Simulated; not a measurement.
# SrFeO2, r2SCAN: a self-consistent calculation at fixed positions

Program: an electronic-structure code (development build), plane waves with its own PAW datasets. The cell is strained, with displaced atoms. It was generated, and needn't be a real material.

## Input

Lengths are in Å, energies in eV and positions fractional. Keys for the starting density, mixing and convergence are left out.

```yaml
crystal:
  lattice:
    - [4.012406, -0.035985, 0.046103]
    - [-0.035985, 4.012657, -0.00142]
    - [0.04014, -0.001236, 3.474024]
  atoms:
    - { symbol: Sr, position: [0.501946, 0.548673, 0.441064] }
    - { symbol: Fe, position: [0.043769, 0.951232, 0.933096] }
    - { symbol: O, position: [0.488192, 0.056441, 0.961472] }
    - { symbol: O, position: [0.962063, 0.512715, 0.061996] }
kpoints:
  mp_grid: { grid: [5, 5, 5], shift: [0.0, 0.0, 0.0] }
magnetization:
  spin_polarized: false
scf:
  occupations: { method: tetrahedron }
  lower_state_search: "off"
hamiltonian:
  pseudopotentials: { kind: paw }
  xc: r2scan
basis:
  ecutwfc: 500
```

## Result

- Free energy: -9178.6117 eV per cell, -2294.6529 eV per atom (its zero depends on the PAW datasets)
- Valence electrons: 38
- k-points at the start of the run: 63
- Spin: not polarised

Electrons near each atom are the smooth valence density's integral over a sphere (radii in Å: Sr 1.40, Fe 1.40, O 0.95). The spheres may overlap, only waves up to 11 Å⁻¹ are summed, and the values aren't ionic charges.

| Atom | Electrons |
|---|---|
| Sr 1 | 8.19 |
| Fe 2 | 16.05 |
| O 3 | 5.67 |
| O 4 | 5.69 |

Long-wave Fourier components of the smooth valence density, as the integral over the cell of the density times exp(-iG·r), in electrons:

| h k l | d, Å | Re | Im |
|---|---|---|---|
| 0 1 0 | 4.012 | 6.14 | 4.43 |
| 1 0 0 | 4.011 | 6.17 | -2.63 |
| 0 0 1 | 3.473 | 15.3 | 2.28 |
| 1 -1 0 | 2.862 | 5.30 | -8.07 |
| 1 1 0 | 2.812 | 6.72 | -0.47 |
| 1 0 1 | 2.656 | 14.3 | 0.99 |
| 0 1 -1 | 2.627 | 12.9 | -7.18 |
| 0 1 1 | 2.626 | 12.1 | 8.60 |
| 1 0 -1 | 2.596 | 10.8 | -5.01 |
| 1 -1 1 | 2.227 | 0.65 | -5.30 |
| 1 1 1 | 2.203 | -1.36 | 4.82 |
| 1 -1 -1 | 2.191 | -3.88 | -10.4 |
| 1 1 -1 | 2.169 | 0.49 | -1.80 |
| 0 2 0 | 2.006 | 14.2 | 1.12 |

This state isn't known to be the ground state. Spin polarisation was switched off, and a magnetic state may lie much lower.
